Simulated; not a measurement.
# Si2Ru3La, PBE: a self-consistent calculation at fixed positions

Program: an electronic-structure code (development build), plane waves with its own PAW datasets. The cell is a known structure type with other elements put in, at an estimated volume. It was generated, and needn't be a real material.

## Input

Lengths are in Å, energies in eV and positions fractional. Keys for the starting density, mixing and convergence are left out.

```yaml
crystal:
  lattice:
    - [2.986953, 5.173551, 0.0]
    - [-2.986953, 5.173551, 0.0]
    - [0.0, 0.0, 3.203846]
  atoms:
    - { symbol: Si, position: [0.3333, 0.3334, 0.0] }
    - { symbol: Si, position: [0.6666, 0.6667, 0.0] }
    - { symbol: Ru, position: [0.5, 0.5, 0.5] }
    - { symbol: Ru, position: [0.5, 0.0, 0.5] }
    - { symbol: Ru, position: [0.0, 0.5, 0.5] }
    - { symbol: La, position: [0.0, 0.0, 0.0] }
kpoints:
  mp_grid: { grid: [4, 4, 6], shift: [0.0, 0.0, 0.5] }
magnetization:
  spin_polarized: false
scf:
  occupations: { method: fermi_dirac, width: 0.0304 }
  lower_state_search: "off"
hamiltonian:
  pseudopotentials: { kind: paw }
  xc: pbe
basis:
  ecutwfc: 420
```

## Result

- Free energy: -25161.4536 eV per cell, -4193.5756 eV per atom (its zero depends on the PAW datasets)
- Energy extrapolated to zero smearing: -25161.4504 eV per cell
- Valence electrons: 67
- k-points at the start of the run: 21
- Spin: not polarised

Electrons near each atom are the smooth valence density's integral over a sphere (radii in Å: Si 1.40, Ru 1.40, La 1.40). The spheres may overlap, only waves up to 11 Å⁻¹ are summed, and the values aren't ionic charges.

| Atom | Electrons |
|---|---|
| Si 1 | 4.31 |
| Si 2 | 4.31 |
| Ru 3 | 15.47 |
| Ru 4 | 15.48 |
| Ru 5 | 15.48 |
| La 6 | 8.24 |

Long-wave Fourier components of the smooth valence density, as its integral over the cell times exp(-iG·r), in electrons:

| h k l | d, Å | Re | Im |
|---|---|---|---|
| 0 1 0 | 5.174 | -8.49 | 0.00 |
| 1 0 0 | 5.174 | -8.49 | 0.00 |
| 1 1 0 | 5.174 | -8.49 | 0.00 |
| 0 0 1 | 3.204 | -23.7 | 0.00 |
| 1 -1 0 | 2.987 | -3.75 | 0.00 |
| 1 2 0 | 2.987 | -3.75 | 0.00 |
| 2 1 0 | 2.987 | -3.75 | 0.00 |
| 0 1 1 | 2.724 | 11.3 | 0.00 |
| 0 1 -1 | 2.724 | 11.3 | 0.00 |
| 1 0 1 | 2.724 | 11.3 | 0.00 |
| 1 0 -1 | 2.724 | 11.3 | 0.00 |
| 1 1 1 | 2.724 | 11.3 | 0.00 |
| 1 1 -1 | 2.724 | 11.3 | 0.00 |
| 0 2 0 | 2.587 | 27.1 | 0.00 |

This state isn't known to be the ground state.
